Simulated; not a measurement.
# CsW, a composed functional: a self-consistent calculation at fixed positions

Program: an electronic-structure code (development build), plane waves with its own PAW datasets. The cell is a known structure type with other elements put in, at an estimated volume. It was generated, and needn't be a real material.

## Input

Lengths are in Å, energies in eV and positions fractional. Keys for the starting density, mixing and convergence are left out.

```yaml
crystal:
  lattice:
    - [0.0, 3.38470454, 3.38470454]
    - [3.38470454, 0.0, 3.38470454]
    - [3.38470454, 3.38470454, 0.0]
  atoms:
    - { symbol: Cs, position: [0.0, 0.0, 0.0] }
    - { symbol: W, position: [0.5, 0.5, 0.5] }
kpoints:
  mp_grid: { grid: [5, 5, 5], shift: [0.0, 0.0, 0.0] }
magnetization:
  spin_polarized: false
scf:
  occupations: { method: fermi_dirac, width: 0.0892 }
  lower_state_search: "off"
hamiltonian:
  pseudopotentials: { kind: paw }
  xc: { exchange: rpw86, correlation: pbe }
basis:
  ecutwfc: 420
```

## Result

- Free energy: -16176.2563 eV per cell, -8088.1282 eV per atom (its zero depends on the PAW datasets)
- Energy extrapolated to zero smearing: -16176.1365 eV per cell
- Valence electrons: 23
- k-points at the start of the run: 10
- Spin: not polarised

Electrons near each atom are the smooth valence density's integral over a sphere (radii in Å: Cs 1.40, W 1.40). The spheres may overlap, only waves up to 11 Å⁻¹ are summed, and the values aren't ionic charges.

| Atom | Electrons |
|---|---|
| Cs 1 | 6.72 |
| W 2 | 11.97 |

Long-wave Fourier components of the smooth valence density, as its integral over the cell times exp(-iG·r), in electrons:

| h k l | d, Å | Re | Im |
|---|---|---|---|
| 0 0 1 | 3.908 | -4.77 | 0.00 |
| 0 1 0 | 3.908 | -4.77 | 0.00 |
| 1 0 0 | 3.908 | -4.77 | 0.00 |
| 1 1 1 | 3.908 | -4.77 | 0.00 |
| 0 1 1 | 3.385 | 11.9 | 0.00 |
| 1 0 1 | 3.385 | 11.9 | 0.00 |
| 1 1 0 | 3.385 | 11.9 | 0.00 |
| 1 2 1 | 2.393 | 6.98 | 0.00 |
| 2 1 1 | 2.393 | 6.98 | 0.00 |
| 0 1 -1 | 2.393 | 6.98 | 0.00 |
| 1 0 -1 | 2.393 | 6.98 | 0.00 |
| 1 1 2 | 2.393 | 6.98 | 0.00 |
| 1 -1 0 | 2.393 | 6.98 | 0.00 |
| 0 1 2 | 2.041 | -3.40 | 0.00 |

This state isn't known to be the ground state.
